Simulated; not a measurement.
# Hg10Ni6, RPBE: a self-consistent calculation at fixed positions

Program: an electronic-structure code (development build), plane waves with its own PAW datasets. The cell is a known structure type with other elements put in, then strained and with its atoms displaced. It was generated, and needn't be a real material.

## Input

Lengths are in Å, energies in eV and positions fractional. Keys for the starting density, mixing and convergence are left out.

```yaml
crystal:
  lattice:
    - [8.18136, -0.008935, -0.011979]
    - [-4.098418, 7.088623, 0.007114]
    - [-0.008599, 0.000932, 5.877154]
  atoms:
    - { symbol: Hg, position: [0.227265, 0.001602, 0.244569] }
    - { symbol: Hg, position: [0.232577, 0.221301, 0.76782] }
    - { symbol: Hg, position: [0.987839, 0.238722, 0.272191] }
    - { symbol: Hg, position: [0.762488, 0.001402, 0.77059] }
    - { symbol: Hg, position: [0.749189, 0.771868, 0.282389] }
    - { symbol: Hg, position: [0.992438, 0.752578, 0.747445] }
    - { symbol: Ni, position: [0.605016, 0.996825, 0.264657] }
    - { symbol: Ni, position: [0.598079, 0.611859, 0.769689] }
    - { symbol: Ni, position: [0.988675, 0.60624, 0.243994] }
    - { symbol: Ni, position: [0.414454, 0.006216, 0.761017] }
    - { symbol: Ni, position: [0.386165, 0.404595, 0.193134] }
    - { symbol: Ni, position: [0.019068, 0.401732, 0.752669] }
    - { symbol: Hg, position: [0.327221, 0.651674, 0.986398] }
    - { symbol: Hg, position: [0.677545, 0.336757, 0.496005] }
    - { symbol: Hg, position: [0.670492, 0.326063, 0.977282] }
    - { symbol: Hg, position: [0.327622, 0.653152, 0.49734] }
kpoints:
  mp_grid: { grid: [3, 3, 3], shift: [0.5, 0.5, 0.5] }
magnetization:
  spin_polarized: false
scf:
  occupations: { method: fermi_dirac, width: 0.0288 }
  lower_state_search: "off"
hamiltonian:
  pseudopotentials: { kind: paw }
  xc: rpbe
basis:
  ecutwfc: 420
```

## Result

- Free energy: -173343.0011 eV per cell, -10833.9376 eV per atom (its zero depends on the PAW datasets)
- Energy extrapolated to zero smearing: -173342.9886 eV per cell
- Valence electrons: 308
- k-points at the start of the run: 14
- Spin: not polarised

Electrons near each atom are the smooth valence density's integral over a sphere (radii in Å: Hg 1.40, Ni 1.38). The spheres may overlap, only waves up to 11 Å⁻¹ are summed, and the values aren't ionic charges.

| Atom | Electrons |
|---|---|
| Hg 1 | 18.45 |
| Hg 2 | 18.49 |
| Hg 3 | 18.48 |
| Hg 4 | 18.49 |
| Hg 5 | 18.51 |
| Hg 6 | 18.47 |
| Ni 7 | 17.20 |
| Ni 8 | 17.20 |
| Ni 9 | 17.15 |
| Ni 10 | 17.16 |
| Ni 11 | 17.21 |
| Ni 12 | 17.22 |
| Hg 13 | 18.63 |
| Hg 14 | 18.54 |
| Hg 15 | 18.55 |
| Hg 16 | 18.55 |

Long-wave Fourier components of the smooth valence density, as its integral over the cell times exp(-iG·r), in electrons:

| h k l | d, Å | Re | Im |
|---|---|---|---|
| 1 -1 0 | 7.092 | -14.0 | 8.36 |
| 0 1 0 | 7.084 | -15.2 | -0.37 |
| 1 0 0 | 7.078 | -12.4 | 2.20 |
| 0 0 1 | 5.877 | 6.72 | 4.48 |
| 1 -1 -1 | 4.531 | 4.02 | -0.12 |
| 1 0 -1 | 4.527 | -8.78 | -4.78 |
| 0 1 1 | 4.524 | -2.35 | -7.22 |
| 0 1 -1 | 4.522 | -5.34 | -3.28 |
| 1 -1 1 | 4.519 | 7.41 | -3.14 |
| 1 0 1 | 4.516 | -5.63 | -11.3 |
| 1 -2 0 | 4.094 | -1.13 | -9.03 |
| 2 -1 0 | 4.091 | -3.89 | -10.2 |
| 1 1 0 | 4.086 | -8.10 | 3.83 |
| 2 -2 0 | 3.546 | -15.5 | 5.80 |

This state isn't known to be the ground state.
